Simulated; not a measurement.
# KNd2NiO5, PBE: a self-consistent calculation at fixed positions

Program: an electronic-structure code (development build), plane waves with its own PAW datasets. The cell is a known structure type with other elements put in, at an estimated volume. It was generated, and needn't be a real material.

## Input

Lengths are in Å, energies in eV and positions fractional. Keys for the starting density, mixing and convergence are left out.

```yaml
crystal:
  lattice:
    - [0.0, 5.96641, 0.0]
    - [3.851211, 0.0, 0.0]
    - [1.925605, 2.983205, -5.858286]
  atoms:
    - { symbol: K, position: [0.0, 0.0, 0.0] }
    - { symbol: Nd, position: [0.7023, 0.2023, 0.5954] }
    - { symbol: Nd, position: [0.2977, 0.7977, 0.4046] }
    - { symbol: Ni, position: [0.5, 0.5, 0.0] }
    - { symbol: O, position: [0.112, 0.356, 0.288] }
    - { symbol: O, position: [0.6, 0.356, 0.288] }
    - { symbol: O, position: [0.888, 0.644, 0.712] }
    - { symbol: O, position: [0.4, 0.644, 0.712] }
    - { symbol: O, position: [0.5, 0.0, 0.0] }
kpoints:
  mp_grid: { grid: [4, 5, 3], shift: [0.5, 0.5, 0.0] }
magnetization:
  spin_polarized: false
scf:
  occupations: { method: fermi_dirac }
  lower_state_search: "off"
hamiltonian:
  pseudopotentials: { kind: paw }
  xc: pbe
basis:
  ecutwfc: 420
```

## Result

- Free energy: -24882.1737 eV per cell, -2764.6860 eV per atom (its zero depends on the PAW datasets)
- Energy extrapolated to zero smearing: -24881.6315 eV per cell
- Valence electrons: 85
- k-points at the start of the run: 30
- Spin: not polarised

Electrons near each atom are the smooth valence density's integral over a sphere (radii in Å: K 1.40, Nd 1.40, Ni 1.38, O 0.95). The spheres may overlap, only waves up to 11 Å⁻¹ are summed, and the values aren't ionic charges.

| Atom | Electrons |
|---|---|
| K 1 | 7.83 |
| Nd 2 | 11.54 |
| Nd 3 | 11.54 |
| Ni 4 | 17.77 |
| O 5 | 5.57 |
| O 6 | 5.57 |
| O 7 | 5.57 |
| O 8 | 5.57 |
| O 9 | 5.68 |

Long-wave Fourier components of the smooth valence density, as its integral over the cell times exp(-iG·r), in electrons:

| h k l | d, Å | Re | Im |
|---|---|---|---|
| 0 0 1 | 5.858 | 6.05 | 0.00 |
| 1 0 0 | 5.317 | -21.3 | 0.00 |
| 1 0 1 | 5.317 | -21.3 | 0.00 |
| 0 1 0 | 3.659 | -11.4 | 0.00 |
| 0 1 1 | 3.659 | -11.4 | 0.00 |
| 1 0 2 | 3.268 | -1.25 | 0.00 |
| 1 0 -1 | 3.268 | -1.25 | 0.00 |
| 1 1 1 | 3.236 | 0.94 | 0.00 |
| 1 -1 0 | 3.236 | 0.94 | 0.00 |
| 2 0 1 | 2.983 | 17.9 | 0.00 |
| 0 0 2 | 2.929 | 11.6 | 0.00 |
| 1 1 2 | 2.832 | 23.5 | 0.00 |
| 1 1 0 | 2.832 | 23.5 | 0.00 |
| 1 -1 1 | 2.832 | 23.5 | 0.00 |

This state isn't known to be the ground state.
